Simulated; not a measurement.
# Ga, r2SCAN: a self-consistent calculation at fixed positions

Program: an electronic-structure code (development build), plane waves with its own PAW datasets. The system is an isolated atom, molecule or cluster in a periodic box.

## Input

Lengths are in Å, energies in eV and positions fractional. Keys for the starting density, mixing and convergence are left out.

```yaml
crystal:
  lattice:
    - [10.687282, 0.0, 0.0]
    - [0.0, 10.687282, 0.0]
    - [0.0, 0.0, 10.687282]
  atoms:
    - { symbol: Ga, position: [0.5, 0.5, 0.5], spin: 1.0 }
kpoints:
  mp_grid: { grid: [1, 1, 1], shift: [0.0, 0.0, 0.0] }
magnetization:
  spin_polarized: true
scf:
  occupations: { method: fermi_dirac }
hamiltonian:
  pseudopotentials: { kind: paw }
  xc: r2scan
basis:
  ecutwfc: 500
```

## Result

- Free energy: -3787.4357 eV per cell, -3787.4357 eV per atom (its zero depends on the PAW datasets)
- Energy extrapolated to zero smearing: -3787.4165 eV per cell
- Valence electrons: 13
- k-points at the start of the run: 1 (the crystal's symmetry wasn't imposed)
- Spin: collinear
- Total spin moment of the cell: about 1.0 μB

Electrons near each atom are the smooth valence density's integral over a sphere (radii in Å: Ga 1.40). The spheres may overlap, only waves up to 11 Å⁻¹ are summed, and the values aren't ionic charges. The spin moments are the program's own, from other spheres that don't overlap.

| Atom | Electrons | Spin moment, μB |
|---|---|---|
| Ga 1 | 11.50 | 1.00 |

Long-wave Fourier components of the smooth valence density, as its integral over the cell times exp(-iG·r), in electrons:

| h k l | d, Å | Re | Im |
|---|---|---|---|
| 0 0 1 | 10.687 | -12.5 | 0.00 |
| 0 1 0 | 10.687 | -12.5 | 0.00 |
| 1 0 0 | 10.687 | -12.5 | 0.00 |
| 0 1 1 | 7.557 | 11.9 | 0.00 |
| 0 1 -1 | 7.557 | 12.1 | 0.00 |
| 1 0 1 | 7.557 | 11.9 | 0.00 |
| 1 0 -1 | 7.557 | 12.1 | 0.00 |
| 1 1 0 | 7.557 | 11.9 | 0.00 |
| 1 -1 0 | 7.557 | 12.1 | 0.00 |
| 1 1 1 | 6.170 | -11.3 | 0.00 |
| 1 1 -1 | 6.170 | -11.7 | 0.00 |
| 1 -1 1 | 6.170 | -11.7 | 0.00 |
| 1 -1 -1 | 6.170 | -11.7 | 0.00 |
| 0 0 2 | 5.344 | 11.2 | 0.00 |

This state isn't known to be the ground state.
